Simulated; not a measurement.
# Ru3YB2, a composed functional: a self-consistent calculation at fixed positions

Program: an electronic-structure code (development build), plane waves with its own PAW datasets. The cell is a known structure type with other elements put in, at an estimated volume. It was generated, and needn't be a real material.

## Input

Lengths are in Å, energies in eV and positions fractional. Keys for the starting density, mixing and convergence are left out.

```yaml
crystal:
  lattice:
    - [2.618839, 4.535958, 0.0]
    - [-2.618839, 4.535958, 0.0]
    - [0.0, 0.0, 3.147169]
  atoms:
    - { symbol: Ru, position: [0.5, 0.5, 0.5] }
    - { symbol: Ru, position: [0.5, 0.0, 0.5] }
    - { symbol: Ru, position: [0.0, 0.5, 0.5] }
    - { symbol: "Y", position: [0.0, 0.0, 0.0] }
    - { symbol: B, position: [0.3333, 0.3334, 0.0] }
    - { symbol: B, position: [0.6666, 0.6667, 0.0] }
kpoints:
  mp_grid: { grid: [2, 2, 3], shift: [0, 0, 0] }
magnetization:
  spin_polarized: false
scf:
  occupations: { method: fermi_dirac }
hamiltonian:
  pseudopotentials: { kind: paw }
  xc: { preset: r2scan0, exx: 0.159 }
basis:
  ecutwfc: 500
```

## Result

The hybrid ran on the mesh above. Its free energy and density were then corrected to a 4×4×6 mesh, by adding the change that an r2SCAN run showed between the two meshes.

- Free energy: -21844.4085 eV per cell, -3640.7348 eV per atom (its zero depends on the PAW datasets)
- Valence electrons: 65
- k-points at the start of the run: 6
- Spin: not polarised

Electrons near each atom are the smooth valence density's integral over a sphere (radii in Å: Ru 1.40, Y 1.40, B 1.15). The spheres may overlap, only waves up to 11 Å⁻¹ are summed, and the values aren't ionic charges.

| Atom | Electrons |
|---|---|
| Ru 1 | 15.75 |
| Ru 2 | 15.73 |
| Ru 3 | 15.73 |
| Y 4 | 8.98 |
| B 5 | 3.21 |
| B 6 | 3.21 |

Long-wave Fourier components of the smooth valence density, as its integral over the cell times exp(-iG·r), in electrons:

| h k l | d, Å | Re | Im |
|---|---|---|---|
| 0 1 0 | 4.536 | -7.20 | 0.00 |
| 1 0 0 | 4.536 | -7.20 | 0.00 |
| 1 1 0 | 4.536 | -7.17 | 0.00 |
| 0 0 1 | 3.147 | -21.8 | 0.00 |
| 1 -1 0 | 2.619 | -2.10 | 0.00 |
| 1 2 0 | 2.619 | -2.10 | 0.00 |
| 2 1 0 | 2.619 | -2.10 | 0.00 |
| 0 1 1 | 2.586 | 11.6 | 0.00 |
| 0 1 -1 | 2.586 | 11.6 | 0.00 |
| 1 0 1 | 2.586 | 11.6 | 0.00 |
| 1 0 -1 | 2.586 | 11.6 | 0.00 |
| 1 1 1 | 2.586 | 11.5 | 0.00 |
| 1 1 -1 | 2.586 | 11.5 | 0.00 |
| 0 2 0 | 2.268 | 23.6 | 0.00 |

This state isn't known to be the ground state.
